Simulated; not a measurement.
# Cu3SbSe4, r2SCAN: a self-consistent calculation at fixed positions

Program: an electronic-structure code (development build), plane waves with its own PAW datasets. The cell is strained, with displaced atoms. It was generated, and needn't be a real material.

## Input

Lengths are in Å, energies in eV and positions fractional. Keys for the starting density, mixing and convergence are left out.

```yaml
crystal:
  lattice:
    - [-0.03155, 5.683991, 0.007701]
    - [5.681873, -0.03155, -0.054212]
    - [2.879174, 2.818547, -5.496013]
  atoms:
    - { symbol: Cu, position: [0.509944, 0.50701, 0.976554] }
    - { symbol: Sb, position: [0.961917, 0.975933, 0.025027] }
    - { symbol: Se, position: [0.589233, 0.572602, 0.263244] }
    - { symbol: Se, position: [0.399084, 0.874945, 0.727724] }
    - { symbol: Se, position: [0.110634, 0.157698, 0.247077] }
    - { symbol: Se, position: [0.843979, 0.392842, 0.738619] }
    - { symbol: Cu, position: [0.754423, 0.237036, 0.505981] }
    - { symbol: Cu, position: [0.274601, 0.765437, 0.492546] }
kpoints:
  mp_grid: { grid: [4, 4, 4], shift: [0.0, 0.5, 0.5] }
magnetization:
  spin_polarized: false
scf:
  occupations: { method: fermi_dirac, width: 0.0149 }
  lower_state_search: "off"
hamiltonian:
  pseudopotentials: { kind: paw }
  xc: r2scan
basis:
  ecutwfc: 500
```

## Result

- Free energy: -48306.7222 eV per cell, -6038.3403 eV per atom (its zero depends on the PAW datasets)
- Energy extrapolated to zero smearing: -48306.7218 eV per cell
- Valence electrons: 136
- k-points at the start of the run: 32
- Spin: not polarised

Electrons near each atom are the smooth valence density's integral over a sphere (radii in Å: Cu 1.40, Sb 1.40, Se 1.40). The spheres may overlap, only waves up to 11 Å⁻¹ are summed, and the values aren't ionic charges.

| Atom | Electrons |
|---|---|
| Cu 1 | 18.82 |
| Sb 2 | 13.04 |
| Se 3 | 15.19 |
| Se 4 | 15.20 |
| Se 5 | 15.18 |
| Se 6 | 15.20 |
| Cu 7 | 18.84 |
| Cu 8 | 18.50 |

Long-wave Fourier components of the smooth valence density, as the integral over the cell of the density times exp(-iG·r), in electrons:

| h k l | d, Å | Re | Im |
|---|---|---|---|
| 0 0 1 | 5.472 | -9.23 | 0.40 |
| 0 1 1 | 5.082 | -12.7 | 0.35 |
| 1 0 0 | 5.049 | -12.1 | 5.85 |
| 1 0 1 | 5.039 | -7.13 | -3.27 |
| 0 1 0 | 5.003 | -8.10 | -1.77 |
| 1 -1 0 | 4.040 | -5.42 | 3.81 |
| 1 1 1 | 3.996 | -4.33 | 3.44 |
| 1 -1 -1 | 3.275 | 51.9 | 41.8 |
| 1 1 2 | 3.245 | 46.6 | 45.2 |
| 1 -1 1 | 3.226 | 59.5 | -45.0 |
| 1 1 0 | 3.209 | 56.9 | -44.5 |
| 0 1 2 | 3.097 | -0.50 | -4.17 |
| 1 0 -1 | 3.074 | 2.48 | 7.72 |
| 1 0 2 | 3.066 | -3.40 | -5.93 |

This state isn't known to be the ground state.
